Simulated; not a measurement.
# Ag6La6Sb12, a composed functional: a self-consistent calculation at fixed positions

Program: an electronic-structure code (development build), plane waves with its own PAW datasets. The cell is a slab in vacuum. It was generated, and needn't be a real material.

## Input

Lengths are in Å, energies in eV and positions fractional. Keys for the starting density, mixing and convergence are left out.

```yaml
crystal:
  lattice:
    - [4.486974, 0.0, 0.0]
    - [-0.106138, 10.82621, 0.0]
    - [0.0, 0.0, 28.36169753]
  atoms:
    - { symbol: Ag, position: [0.255298, 0.026785, 0.30480973] }
    - { symbol: Ag, position: [0.197524, 0.008378, 0.46461653] }
    - { symbol: Ag, position: [0.19935, 0.006605, 0.62028269] }
    - { symbol: Ag, position: [0.775222, 0.013923, 0.39458108] }
    - { symbol: Ag, position: [0.73747, 0.022316, 0.54137366] }
    - { symbol: Ag, position: [0.694412, 0.008689, 0.69857638] }
    - { symbol: La, position: [0.261139, 0.765653, 0.37578769] }
    - { symbol: La, position: [0.212725, 0.773133, 0.54419941] }
    - { symbol: La, position: [0.233571, 0.754578, 0.69609111] }
    - { symbol: La, position: [0.738939, 0.210947, 0.29969997] }
    - { symbol: La, position: [0.69999, 0.246988, 0.46647495] }
    - { symbol: La, position: [0.765101, 0.218629, 0.62398356] }
    - { symbol: Sb, position: [0.247839, 0.326722, 0.38390406] }
    - { symbol: Sb, position: [0.234391, 0.327897, 0.53534889] }
    - { symbol: Sb, position: [0.265912, 0.331869, 0.70030003] }
    - { symbol: Sb, position: [0.745552, 0.694652, 0.31249165] }
    - { symbol: Sb, position: [0.792109, 0.677936, 0.47012528] }
    - { symbol: Sb, position: [0.773004, 0.693976, 0.62015235] }
    - { symbol: Sb, position: [0.246659, 0.497957, 0.30508636] }
    - { symbol: Sb, position: [0.278821, 0.493012, 0.45626253] }
    - { symbol: Sb, position: [0.243831, 0.512943, 0.61737094] }
    - { symbol: Sb, position: [0.714187, 0.513599, 0.38224426] }
    - { symbol: Sb, position: [0.706813, 0.513075, 0.54084256] }
    - { symbol: Sb, position: [0.713716, 0.47265, 0.69221557] }
kpoints:
  mp_grid: { grid: [4, 2, 1], shift: [0.0, 0.5, 0.0] }
magnetization:
  spin_polarized: false
scf:
  occupations: { method: fermi_dirac }
  lower_state_search: "off"
hamiltonian:
  pseudopotentials: { kind: paw }
  xc: { exchange: slater, correlation: none }
efield:
  axis: 3
  dipole_correction: true
  amplitude: 0.26
basis:
  ecutwfc: 420
```

## Result

- Free energy: -154002.0160 eV per cell, -6416.7507 eV per atom (its zero depends on the PAW datasets)
- Energy extrapolated to zero smearing: -154001.7621 eV per cell
- Valence electrons: 360
- k-points at the start of the run: 4
- Spin: not polarised

Electrons near each atom are the smooth valence density's integral over a sphere (radii in Å: Ag 1.40, La 1.40, Sb 1.40). The spheres may overlap, only waves up to 11 Å⁻¹ are summed, and the values aren't ionic charges.

| Atom | Electrons |
|---|---|
| Ag 1 | 17.96 |
| Ag 2 | 17.92 |
| Ag 3 | 17.95 |
| Ag 4 | 17.92 |
| Ag 5 | 17.93 |
| Ag 6 | 17.88 |
| La 7 | 8.21 |
| La 8 | 8.20 |
| La 9 | 8.11 |
| La 10 | 8.08 |
| La 11 | 8.23 |
| La 12 | 8.14 |
| Sb 13 | 13.23 |
| Sb 14 | 13.25 |
| Sb 15 | 13.21 |
| Sb 16 | 13.21 |
| Sb 17 | 13.25 |
| Sb 18 | 13.27 |
| Sb 19 | 13.04 |
| Sb 20 | 13.27 |
| Sb 21 | 13.18 |
| Sb 22 | 13.22 |
| Sb 23 | 13.23 |
| Sb 24 | 13.24 |

Long-wave Fourier components of the smooth valence density, as the integral over the cell of the density times exp(-iG·r), in electrons:

| h k l | d, Å | Re | Im |
|---|---|---|---|
| 0 0 1 | 28.362 | -244 | 3.44 |
| 0 0 2 | 14.181 | 24.3 | -1.94 |
| 0 1 0 | 10.826 | -4.57 | -7.36 |
| 0 1 1 | 10.114 | 5.91 | 3.54 |
| 0 1 -1 | 10.114 | 1.31 | 2.62 |
| 0 0 3 | 9.454 | 77.9 | -2.12 |
| 0 1 2 | 8.605 | 0.43 | -0.10 |
| 0 1 -2 | 8.605 | -2.11 | 4.40 |
| 0 1 3 | 7.121 | -10.5 | 4.47 |
| 0 1 -3 | 7.121 | 5.54 | -1.63 |
| 0 0 4 | 7.090 | -21.2 | 3.09 |
| 0 1 4 | 5.931 | 11.4 | -8.46 |
| 0 1 -4 | 5.931 | -4.84 | -8.61 |
| 0 0 5 | 5.672 | -50.2 | -0.91 |

This state isn't known to be the ground state.
